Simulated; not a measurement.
# In2O6B2, r2SCAN: a self-consistent calculation at fixed positions

Program: an electronic-structure code (development build), plane waves with its own PAW datasets. The cell matches entry 2010257 of the Crystallography Open Database, at 1.024 times its volume per atom.

## Input

Lengths are in Å, energies in eV and positions fractional. Keys for the starting density, mixing and convergence are left out.

```yaml
crystal:
  lattice:
    - [2.430154, 4.209146, 0.0]
    - [-2.430154, 4.209146, 0.0]
    - [-2.430154, 1.403045, 5.187205]
  atoms:
    - { symbol: In, position: [0.0, 0.0, 0.0] }
    - { symbol: In, position: [0.5, 0.0, 0.5] }
    - { symbol: O, position: [0.9638, 0.7862, 0.75] }
    - { symbol: O, position: [0.25, 0.2138, 0.75] }
    - { symbol: O, position: [0.5362, 0.5, 0.75] }
    - { symbol: O, position: [0.0362, 0.2138, 0.25] }
    - { symbol: O, position: [0.75, 0.7862, 0.25] }
    - { symbol: O, position: [0.4638, 0.5, 0.25] }
    - { symbol: B, position: [0.25, 0.5, 0.75] }
    - { symbol: B, position: [0.75, 0.5, 0.25] }
kpoints:
  mp_grid: { grid: [5, 5, 4], shift: [0.0, 0.5, 0.0] }
magnetization:
  spin_polarized: false
scf:
  occupations: { method: methfessel_paxton, width: 0.2489 }
  lower_state_search: "off"
hamiltonian:
  pseudopotentials: { kind: paw }
  xc: r2scan
basis:
  ecutwfc: 500
```

## Result

- Free energy: -14955.4872 eV per cell, -1495.5487 eV per atom (its zero depends on the PAW datasets)
- Energy extrapolated to zero smearing: -14955.4872 eV per cell
- Valence electrons: 68
- k-points at the start of the run: 33
- Spin: not polarised

Electrons near each atom are the smooth valence density's integral over a sphere (radii in Å: In 1.40, O 0.95, B 1.15). The spheres may overlap, only waves up to 11 Å⁻¹ are summed, and the values aren't ionic charges.

| Atom | Electrons |
|---|---|
| In 1 | 11.50 |
| In 2 | 11.50 |
| O 3 | 5.91 |
| O 4 | 5.91 |
| O 5 | 5.91 |
| O 6 | 5.91 |
| O 7 | 5.91 |
| O 8 | 5.91 |
| B 9 | 5.13 |
| B 10 | 5.13 |

Long-wave Fourier components of the smooth valence density, as its integral over the cell times exp(-iG·r), in electrons:

| h k l | d, Å | Re | Im |
|---|---|---|---|
| 1 0 -1 | 3.702 | 8.85 | 0.00 |
| 0 1 0 | 3.702 | 8.85 | 0.00 |
| 1 1 1 | 3.702 | 8.85 | 0.00 |
| 1 1 -1 | 2.857 | 21.3 | 0.00 |
| 1 0 1 | 2.857 | 21.3 | 0.00 |
| 0 1 2 | 2.857 | 21.3 | 0.00 |
| 0 0 2 | 2.594 | -13.2 | 0.00 |
| 1 2 1 | 2.430 | 3.42 | 0.00 |
| 2 1 0 | 2.430 | 3.42 | 0.00 |
| 1 -1 -1 | 2.430 | 3.42 | 0.00 |
| 1 2 0 | 2.201 | -16.6 | 0.00 |
| 2 1 -1 | 2.201 | 16.6 | 0.00 |
| 2 1 1 | 2.201 | -16.6 | 0.00 |
| 1 2 2 | 2.201 | 16.6 | 0.00 |

This state isn't known to be the ground state.
